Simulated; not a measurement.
# Sc2O4Cu2, r2SCAN: a self-consistent calculation at fixed positions

Program: an electronic-structure code (development build), plane waves with its own PAW datasets. The cell matches entry 1531592 of the Crystallography Open Database, at 0.998 times its volume per atom.

## Input

Lengths are in Å, energies in eV and positions fractional. Keys for the starting density, mixing and convergence are left out.

```yaml
crystal:
  lattice:
    - [3.234797, 0.0, 0.0]
    - [-1.6173985, 2.80141516, 0.0]
    - [0.0, 0.0, 11.36141862]
  atoms:
    - { symbol: Sc, position: [0.0, 0.0, 0.0] }
    - { symbol: Sc, position: [0.0, 0.0, 0.5] }
    - { symbol: O, position: [0.3333, 0.6667, 0.0894] }
    - { symbol: O, position: [0.6666, 0.3333, 0.5894] }
    - { symbol: O, position: [0.3333, 0.6667, 0.4106] }
    - { symbol: O, position: [0.6667, 0.3334, 0.9106] }
    - { symbol: Cu, position: [0.3333, 0.6667, 0.25] }
    - { symbol: Cu, position: [0.6666, 0.3333, 0.75] }
kpoints:
  mp_grid: { grid: [6, 6, 2], shift: [0.0, 0.0, 0.0] }
magnetization:
  spin_polarized: false
scf:
  occupations: { method: fermi_dirac, width: 0.0436 }
hamiltonian:
  pseudopotentials: { kind: paw }
  xc: r2scan
basis:
  ecutwfc: 500
```

## Result

- Free energy: -19828.3563 eV per cell, -2478.5445 eV per atom (its zero depends on the PAW datasets)
- Energy extrapolated to zero smearing: -19828.3563 eV per cell
- Valence electrons: 84
- k-points at the start of the run: 40
- Spin: not polarised

Electrons near each atom are the smooth valence density's integral over a sphere (radii in Å: Sc 1.40, O 0.95, Cu 1.40). The spheres may overlap, only waves up to 11 Å⁻¹ are summed, and the values aren't ionic charges.

| Atom | Electrons |
|---|---|
| Sc 1 | 9.88 |
| Sc 2 | 9.88 |
| O 3 | 5.81 |
| O 4 | 5.81 |
| O 5 | 5.81 |
| O 6 | 5.81 |
| Cu 7 | 19.05 |
| Cu 8 | 19.05 |

Long-wave Fourier components of the smooth valence density, as its integral over the cell times exp(-iG·r), in electrons:

| h k l | d, Å | Re | Im |
|---|---|---|---|
| 0 0 2 | 5.681 | -7.13 | 0.00 |
| 0 0 4 | 2.840 | 29.6 | 0.00 |
| 1 0 0 | 2.801 | -11.0 | -0.01 |
| 1 -1 0 | 2.801 | -11.0 | -0.01 |
| 0 1 0 | 2.801 | -11.0 | 0.00 |
| 1 0 1 | 2.720 | -31.8 | -0.01 |
| 1 0 -1 | 2.720 | 31.8 | 0.01 |
| 1 -1 1 | 2.720 | 31.8 | 0.01 |
| 1 -1 -1 | 2.720 | -31.8 | -0.01 |
| 0 1 1 | 2.720 | 31.8 | 0.00 |
| 0 1 -1 | 2.720 | -31.8 | 0.00 |
| 1 0 2 | 2.513 | 20.5 | 0.01 |
| 1 0 -2 | 2.513 | 20.5 | 0.00 |
| 1 -1 2 | 2.513 | 20.5 | 0.00 |

This state isn't known to be the ground state.
